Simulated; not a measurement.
# Pt2Ni2, PBEsol: a self-consistent calculation at fixed positions

Program: an electronic-structure code (development build), plane waves with its own PAW datasets. The cell is a known structure type with other elements put in, at an estimated volume, with no exact symmetry. It was generated, and needn't be a real material.

## Input

Lengths are in Å, energies in eV and positions fractional. Keys for the starting density, mixing and convergence are left out.

```yaml
crystal:
  lattice:
    - [6.237136, -0.015656, -0.00773]
    - [-0.007828, 3.137313, -0.001018]
    - [-0.003865, -0.001018, 3.117092]
  atoms:
    - { symbol: Pt, position: [0.273479, 0.409226, 0.499426] }
    - { symbol: Ni, position: [0.4921945, 0.048432, 0.946547], spin: 1.43, spin_axis: [0.0, 0.0, 1.0] }
    - { symbol: Pt, position: [0.773479, 0.409226, 0.499426] }
    - { symbol: Ni, position: [0.9921945, 0.048432, 0.946547], spin: 1.43, spin_axis: [0.99779, 0.0, -0.06647] }
kpoints:
  mp_grid: { grid: [3, 6, 6], shift: [0.5, 0.0, 0.5] }
magnetization:
  noncollinear: true
  spin_orbit: false
scf:
  occupations: { method: fermi_dirac }
hamiltonian:
  pseudopotentials: { kind: paw }
  xc: pbesol
basis:
  ecutwfc: 420
```

## Result

The moments were held by a constraint that the input above leaves out: spin_locking {"lock_directions": true}.

- Free energy: -36375.7334 eV per cell, -9093.9334 eV per atom (its zero depends on the PAW datasets)
- Energy extrapolated to zero smearing: -36375.6114 eV per cell
- Valence electrons: 72
- k-points at the start of the run: 54
- Spin: spinor wavefunctions
- Total spin moment of the cell: about (0.6, 0.0, 0.6) μB

Electrons near each atom are the smooth valence density's integral over a sphere (radii in Å: Pt 1.40, Ni 1.38). The spheres may overlap, only waves up to 11 Å⁻¹ are summed, and the values aren't ionic charges. The spin moments are the program's own, under a smooth weight round each atom that overlaps its neighbours', so an atom can show some of a neighbour's spin and they needn't add up to the total.

| Atom | Electrons | Spin moment (x, y, z), μB |
|---|---|---|
| Pt 1 | 16.96 | 0.04, 0.00, 0.10 |
| Ni 2 | 17.79 | 0.01, 0.00, 0.41 |
| Pt 3 | 16.96 | 0.11, 0.00, 0.04 |
| Ni 4 | 17.79 | 0.41, 0.00, -0.02 |

Long-wave Fourier components of the smooth valence density, as its integral over the cell times exp(-iG·r), in electrons:

| h k l | d, Å | Re | Im |
|---|---|---|---|
| 0 1 0 | 3.137 | 7.49 | -20.6 |
| 2 0 0 | 3.119 | 6.06 | 9.28 |
| 0 0 1 | 3.117 | 3.67 | 9.07 |
| 2 -1 0 | 2.217 | 30.5 | -2.54 |
| 0 1 -1 | 2.212 | 30.7 | -5.47 |
| 0 1 1 | 2.211 | 35.1 | 8.81 |
| 2 0 -1 | 2.207 | 36.1 | -9.69 |
| 2 1 0 | 2.206 | 36.4 | -0.57 |
| 2 0 1 | 2.202 | 34.6 | 5.21 |
| 2 -1 -1 | 1.808 | 12.3 | 9.31 |
| 2 -1 1 | 1.806 | 7.31 | 20.8 |
| 2 1 -1 | 1.803 | 6.28 | -12.7 |
| 2 1 1 | 1.799 | 8.88 | -0.39 |
| 0 2 0 | 1.569 | 16.6 | -2.60 |
